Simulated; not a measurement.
# Ca7N2Tl3, a composed functional: a self-consistent calculation at fixed positions

Program: an electronic-structure code (development build), plane waves with its own PAW datasets. The cell is strained, with displaced atoms. It was generated, and needn't be a real material.

## Input

Lengths are in Å, energies in eV and positions fractional. Keys for the starting density, mixing and convergence are left out.

```yaml
crystal:
  lattice:
    - [4.825811, -0.045802, 0.007994]
    - [2.528627, -12.044623, -0.040259]
    - [-0.007962, -0.017445, -4.857361]
  atoms:
    - { symbol: Ca, position: [0.004835, 0.005846, 0.968739] }
    - { symbol: "N", position: [0.093728, 0.795713, 0.997835] }
    - { symbol: "N", position: [0.899105, 0.202082, 0.994936] }
    - { symbol: Ca, position: [0.437938, 0.213319, 0.007351] }
    - { symbol: Ca, position: [0.59373, 0.790745, 0.974497] }
    - { symbol: Ca, position: [0.204486, 0.606886, 0.030515] }
    - { symbol: Ca, position: [0.797882, 0.389028, 0.990839] }
    - { symbol: Tl, position: [0.305515, 0.40766, 0.494668] }
    - { symbol: Tl, position: [0.703106, 0.585807, 0.519958] }
    - { symbol: Tl, position: [0.455601, 0.997124, 0.51761] }
    - { symbol: Ca, position: [0.062454, 0.796089, 0.498181] }
    - { symbol: Ca, position: [0.90224, 0.198642, 0.50564] }
kpoints:
  mp_grid: { grid: [4, 2, 4], shift: [0.0, 0.5, 0.0] }
magnetization:
  spin_polarized: false
scf:
  occupations: { method: fermi_dirac }
  lower_state_search: "off"
hamiltonian:
  pseudopotentials: { kind: paw }
  xc: { exchange: r2scan, correlation: pbe }
basis:
  ecutwfc: 500
```

## Result

- Free energy: -47900.0047 eV per cell, -3991.6671 eV per atom (its zero depends on the PAW datasets)
- Energy extrapolated to zero smearing: -47899.8791 eV per cell
- Valence electrons: 119
- k-points at the start of the run: 16
- Spin: not polarised

Electrons near each atom are the smooth valence density's integral over a sphere (radii in Å: Ca 1.40, N 1.02, Tl 1.40). The spheres may overlap, only waves up to 11 Å⁻¹ are summed, and the values aren't ionic charges.

| Atom | Electrons |
|---|---|
| Ca 1 | 8.52 |
| N 2 | 4.83 |
| N 3 | 4.89 |
| Ca 4 | 8.61 |
| Ca 5 | 8.53 |
| Ca 6 | 8.54 |
| Ca 7 | 8.57 |
| Tl 8 | 11.38 |
| Tl 9 | 11.37 |
| Tl 10 | 11.39 |
| Ca 11 | 8.51 |
| Ca 12 | 8.53 |

Long-wave Fourier components of the smooth valence density, as its integral over the cell times exp(-iG·r), in electrons:

| h k l | d, Å | Re | Im |
|---|---|---|---|
| 0 1 0 | 12.020 | -0.65 | -0.69 |
| 0 2 0 | 6.010 | -4.00 | 0.09 |
| 0 0 1 | 4.857 | 1.68 | 3.78 |
| 1 1 0 | 4.748 | 7.01 | -0.63 |
| 1 0 0 | 4.713 | 3.34 | 0.11 |
| 0 1 1 | 4.515 | 3.57 | 2.38 |
| 0 1 -1 | 4.492 | 4.93 | -3.32 |
| 1 2 0 | 4.169 | -2.31 | -5.63 |
| 1 -1 0 | 4.099 | -1.29 | -3.38 |
| 0 3 0 | 4.007 | -2.67 | -0.24 |
| 0 2 1 | 3.791 | -15.6 | 1.01 |
| 0 2 -1 | 3.764 | -14.0 | -1.93 |
| 1 3 0 | 3.439 | -13.3 | -7.53 |
| 1 1 -1 | 3.399 | 7.05 | 2.19 |

This state isn't known to be the ground state.
